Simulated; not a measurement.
# H7CoNa2Ga2, r2SCAN: a self-consistent calculation at fixed positions

Program: an electronic-structure code (development build), plane waves with its own PAW datasets. The cell is a crystal's, with a point defect. It was generated, and needn't be a real material.

## Input

Lengths are in Å, energies in eV and positions fractional. Keys for the starting density, mixing and convergence are left out.

```yaml
crystal:
  lattice:
    - [3.498332, 3.214824, 0.109526]
    - [3.501986, -3.218799, -0.051561]
    - [-0.058143, -0.175759, -7.097213]
  atoms:
    - { symbol: H, position: [0.170883, 0.214054, 0.755068] }
    - { symbol: H, position: [0.820948, 0.802076, 0.252952] }
    - { symbol: H, position: [0.195604, 0.162555, 0.271963] }
    - { symbol: H, position: [0.810123, 0.805481, 0.742544] }
    - { symbol: H, position: [0.687453, 0.250467, 0.559845] }
    - { symbol: H, position: [0.326285, 0.68453, 0.080578] }
    - { symbol: H, position: [0.322667, 0.678313, 0.42826] }
    - { symbol: Co, position: [0.66866, 0.321465, 0.937482] }
    - { symbol: Na, position: [0.35358, 0.650877, 0.750792] }
    - { symbol: Na, position: [0.628793, 0.347594, 0.241712] }
    - { symbol: Ga, position: [0.83845, 0.152355, 0.750002] }
    - { symbol: Ga, position: [0.151759, 0.849343, 0.250027] }
kpoints:
  mp_grid: { grid: [4, 4, 3], shift: [0.5, 0.5, 0.0] }
magnetization:
  spin_polarized: false
scf:
  occupations: { method: fermi_dirac }
  lower_state_search: "off"
hamiltonian:
  pseudopotentials: { kind: paw }
  xc: r2scan
total_charge: -1
basis:
  ecutwfc: 500
```

## Result

- Free energy: -15789.6197 eV per cell, -1315.8016 eV per atom (its zero depends on the PAW datasets)
- Energy extrapolated to zero smearing: -15789.5165 eV per cell
- Valence electrons: 69
- k-points at the start of the run: 24
- Spin: not polarised

Electrons near each atom are the smooth valence density's integral over a sphere (radii in Å: H 0.66, Co 1.39, Na 1.40, Ga 1.40). The spheres may overlap, only waves up to 11 Å⁻¹ are summed, and the values aren't ionic charges.

| Atom | Electrons |
|---|---|
| H 1 | 0.67 |
| H 2 | 0.68 |
| H 3 | 0.72 |
| H 4 | 0.66 |
| H 5 | 0.71 |
| H 6 | 0.67 |
| H 7 | 0.69 |
| Co 8 | 17.44 |
| Na 9 | 8.36 |
| Na 10 | 8.48 |
| Ga 11 | 13.88 |
| Ga 12 | 12.56 |

Long-wave Fourier components of the smooth valence density, as its integral over the cell times exp(-iG·r), in electrons:

| h k l | d, Å | Re | Im |
|---|---|---|---|
| 0 0 1 | 7.090 | 14.3 | 5.81 |
| 0 1 0 | 4.739 | -2.12 | -13.0 |
| 1 0 0 | 4.730 | -4.83 | 12.3 |
| 1 0 -1 | 4.025 | 5.64 | 13.6 |
| 0 1 1 | 3.987 | 5.15 | -13.9 |
| 0 1 -1 | 3.894 | -16.9 | -8.94 |
| 1 0 1 | 3.851 | -18.3 | 8.78 |
| 0 0 2 | 3.545 | -25.7 | 8.78 |
| 1 1 0 | 3.500 | 47.3 | 2.42 |
| 1 -1 0 | 3.214 | -16.4 | -10.3 |
| 1 1 -1 | 3.159 | 11.7 | -4.02 |
| 1 1 1 | 3.118 | 11.8 | 5.04 |
| 1 -1 -1 | 2.983 | 19.0 | -5.66 |
| 1 0 -2 | 2.904 | -0.83 | 11.3 |

This state isn't known to be the ground state.
